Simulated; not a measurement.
# F6Rb2KCr, r2SCAN +U: a self-consistent calculation at fixed positions

Program: an electronic-structure code (development build), plane waves with its own PAW datasets. The cell is strained, with displaced atoms. It was generated, and needn't be a real material.

## Input

Lengths are in Å, energies in eV and positions fractional. Keys for the starting density, mixing and convergence are left out.

```yaml
crystal:
  lattice:
    - [0.050427, 4.650001, 4.587831]
    - [4.569663, 0.201511, 4.436747]
    - [4.717837, 4.647091, 0.053337]
  atoms:
    - { symbol: F, position: [0.788678, 0.20828, 0.226365] }
    - { symbol: F, position: [0.209031, 0.776766, 0.234194] }
    - { symbol: F, position: [0.215336, 0.790534, 0.768597] }
    - { symbol: F, position: [0.781987, 0.215126, 0.772338] }
    - { symbol: F, position: [0.214025, 0.227991, 0.784148] }
    - { symbol: F, position: [0.775179, 0.783059, 0.225674] }
    - { symbol: Rb, position: [0.269281, 0.236663, 0.238692] }
    - { symbol: Rb, position: [0.739962, 0.760824, 0.746945] }
    - { symbol: K, position: [0.504704, 0.490414, 0.499168] }
    - { symbol: Cr, position: [0.999947, 0.015309, 0.998435], spin: 3.0 }
kpoints:
  mp_grid: { grid: [4, 4, 4], shift: [0.5, 0.5, 0.5] }
magnetization:
  spin_polarized: true
scf:
  occupations: { method: fermi_dirac }
hamiltonian:
  pseudopotentials: { kind: paw }
  xc: r2scan
  hubbard:
    projectors: all-electron-ortho-atomic
    sites: [{ species: Cr, l: d, u_eff: 4.66 }]
    double_counting: amf
basis:
  ecutwfc: 500
```

## Result

- Free energy: -16354.9632 eV per cell, -1635.4963 eV per atom (its zero depends on the PAW datasets)
- Energy extrapolated to zero smearing: -16354.9632 eV per cell
- Valence electrons: 83
- k-points at the start of the run: 32
- Spin: collinear
- Total spin moment of the cell: about 1.0 μB

Electrons near each atom are the smooth valence density's integral over a sphere (radii in Å: F 0.96, Rb 1.40, K 1.40, Cr 1.40). The spheres may overlap, only waves up to 11 Å⁻¹ are summed, and the values aren't ionic charges. The spin moments are the program's own, from other spheres that don't overlap.

| Atom | Electrons | Spin moment, μB |
|---|---|---|
| F 1 | 6.73 | 0.00 |
| F 2 | 6.72 | 0.00 |
| F 3 | 6.70 | 0.00 |
| F 4 | 6.72 | 0.00 |
| F 5 | 6.74 | 0.06 |
| F 6 | 6.72 | 0.04 |
| Rb 7 | 7.43 | 0.00 |
| Rb 8 | 7.43 | 0.00 |
| K 9 | 7.90 | 0.00 |
| Cr 10 | 13.44 | 0.75 |

Eigenvalues of the Hubbard occupation matrices (spin up; spin down):

- Cr 10 3d: 0.07 0.18 0.21 0.98 0.98; 0.08 0.09 0.20 0.24 0.98

Long-wave Fourier components of the smooth valence density, as its integral over the cell times exp(-iG·r), in electrons:

| h k l | d, Å | Re | Im |
|---|---|---|---|
| 1 1 1 | 5.369 | 11.0 | -1.18 |
| 1 0 0 | 5.294 | 11.9 | 0.38 |
| 0 0 1 | 5.282 | 10.6 | 0.01 |
| 0 1 0 | 5.061 | 13.6 | -1.45 |
| 0 1 1 | 4.614 | 19.5 | -2.19 |
| 1 0 1 | 4.541 | 19.2 | -0.26 |
| 1 1 0 | 4.481 | 19.2 | 0.00 |
| 1 1 2 | 3.310 | 13.7 | -0.99 |
| 2 1 1 | 3.266 | 14.2 | -1.58 |
| 1 0 -1 | 3.252 | 14.0 | -0.79 |
| 1 2 1 | 3.179 | 13.8 | 0.36 |
| 1 -1 0 | 3.168 | 14.3 | 1.03 |
| 0 1 -1 | 3.119 | 13.1 | -1.62 |
| 0 1 2 | 2.811 | 0.18 | -1.52 |

This state isn't known to be the ground state.
